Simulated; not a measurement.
# SePd2, r2SCAN: a self-consistent calculation at fixed positions

Program: an electronic-structure code (development build), plane waves with its own PAW datasets. The system is an isolated atom, molecule or cluster in a periodic box.

## Input

Lengths are in Å, energies in eV and positions fractional. Keys for the starting density, mixing and convergence are left out.

```yaml
crystal:
  lattice:
    - [13.93309, 0.0, 0.0]
    - [0.0, 13.93309, 0.0]
    - [0.0, 0.0, 13.93309]
  atoms:
    - { symbol: Se, position: [0.5, 0.5, 0.5] }
    - { symbol: Pd, position: [0.5, 0.379372446, 0.384724142], spin: 1 }
    - { symbol: Pd, position: [0.5, 0.379372446, 0.615275858], spin: 1 }
kpoints:
  mp_grid: { grid: [1, 1, 1], shift: [0.0, 0.0, 0.0] }
magnetization:
  spin_polarized: true
scf:
  occupations: { method: methfessel_paxton, width: 0.0356 }
hamiltonian:
  pseudopotentials: { kind: paw }
  xc: r2scan
total_charge: 1
basis:
  ecutwfc: 500
```

## Result

- Free energy: -19438.6555 eV per cell, -6479.5518 eV per atom (its zero depends on the PAW datasets)
- Energy extrapolated to zero smearing: -19438.6555 eV per cell
- Valence electrons: 51
- k-points at the start of the run: 1
- Spin: collinear
- Total spin moment of the cell: about 3.0 μB

Electrons near each atom are the smooth valence density's integral over a sphere (radii in Å: Se 1.40, Pd 1.40). The spheres may overlap, only waves up to 11 Å⁻¹ are summed, and the values aren't ionic charges. The spin moments are the program's own, from other spheres that don't overlap.

| Atom | Electrons | Spin moment, μB |
|---|---|---|
| Se 1 | 14.95 | 0.56 |
| Pd 2 | 16.97 | 0.63 |
| Pd 3 | 16.97 | 0.63 |

Long-wave Fourier components of the smooth valence density, as its integral over the cell times exp(-iG·r), in electrons:

| h k l | d, Å | Re | Im |
|---|---|---|---|
| 0 0 1 | 13.933 | -41.4 | 0.00 |
| 0 1 0 | 13.933 | -40.6 | -23.6 |
| 1 0 0 | 13.933 | -49.9 | 0.00 |
| 0 1 1 | 9.852 | 33.7 | 17.4 |
| 0 1 -1 | 9.852 | 33.7 | 17.4 |
| 1 0 1 | 9.852 | 40.6 | 0.00 |
| 1 0 -1 | 9.852 | 40.6 | 0.00 |
| 1 1 0 | 9.852 | 39.8 | 23.1 |
| 1 -1 0 | 9.852 | 39.8 | -23.1 |
| 1 1 1 | 8.044 | -33.0 | -17.1 |
| 1 1 -1 | 8.044 | -33.0 | -17.1 |
| 1 -1 1 | 8.044 | -33.0 | 17.1 |
| 1 -1 -1 | 8.044 | -33.0 | 17.1 |
| 0 0 2 | 6.966 | 18.9 | 0.00 |

This state isn't known to be the ground state.
